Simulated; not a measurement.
# Li2S2H2, r2SCAN: a self-consistent calculation at fixed positions

Program: an electronic-structure code (development build), plane waves with its own PAW datasets. The cell matches entry 1532758 of the Crystallography Open Database, at 1.005 times its volume per atom.

## Input

Lengths are in Å, energies in eV and positions fractional. Keys for the starting density, mixing and convergence are left out.

```yaml
crystal:
  lattice:
    - [-6.167329, 0.0, 0.0]
    - [0.0, -2.813972, 2.762074]
    - [0.0, 2.813972, 2.762074]
  atoms:
    - { symbol: Li, position: [0.5, 0.50166, 0.50166] }
    - { symbol: Li, position: [0.0, 0.50166, 0.50166] }
    - { symbol: S, position: [0.25, 0.47534, 0.99876] }
    - { symbol: S, position: [0.75, 0.99876, 0.47534] }
    - { symbol: H, position: [0.75, 0.98349, 0.13309] }
    - { symbol: H, position: [0.25, 0.13309, 0.98349] }
kpoints:
  mp_grid: { grid: [3, 5, 5], shift: [0.5, 0.0, 0.0] }
magnetization:
  spin_polarized: false
scf:
  occupations: { method: gaussian, width: 0.0384 }
  lower_state_search: "off"
hamiltonian:
  pseudopotentials: { kind: paw }
  xc: r2scan
basis:
  ecutwfc: 500
```

## Result

- Free energy: -2259.0073 eV per cell, -376.5012 eV per atom (its zero depends on the PAW datasets)
- Energy extrapolated to zero smearing: -2259.0073 eV per cell
- Valence electrons: 20
- k-points at the start of the run: 18
- Spin: not polarised

Electrons near each atom are the smooth valence density's integral over a sphere (radii in Å: Li 1.40, S 1.32, H 0.66). The spheres may overlap, only waves up to 11 Å⁻¹ are summed, and the values aren't ionic charges.

| Atom | Electrons |
|---|---|
| Li 1 | 2.73 |
| Li 2 | 2.73 |
| S 3 | 5.54 |
| S 4 | 5.54 |
| H 5 | 0.75 |
| H 6 | 0.75 |

Long-wave Fourier components of the smooth valence density, as its integral over the cell times exp(-iG·r), in electrons:

| h k l | d, Å | Re | Im |
|---|---|---|---|
| 0 0 1 | 3.942 | -3.10 | -1.02 |
| 0 1 0 | 3.942 | -3.10 | -1.02 |
| 1 0 1 | 3.322 | 1.11 | -6.47 |
| 1 0 -1 | 3.322 | -1.11 | -6.47 |
| 1 1 0 | 3.322 | -1.11 | 6.47 |
| 1 -1 0 | 3.322 | 1.11 | 6.47 |
| 2 0 0 | 3.084 | -2.87 | 0.00 |
| 0 1 -1 | 2.814 | -0.51 | 0.00 |
| 0 1 1 | 2.762 | -0.22 | -1.68 |
| 1 1 -1 | 2.560 | -1.50 | 0.00 |
| 1 -1 1 | 2.560 | 1.50 | 0.00 |
| 2 0 1 | 2.429 | -4.00 | 0.65 |
| 2 0 -1 | 2.429 | -4.00 | -0.65 |
| 2 1 0 | 2.429 | -4.00 | 0.65 |

This state isn't known to be the ground state.
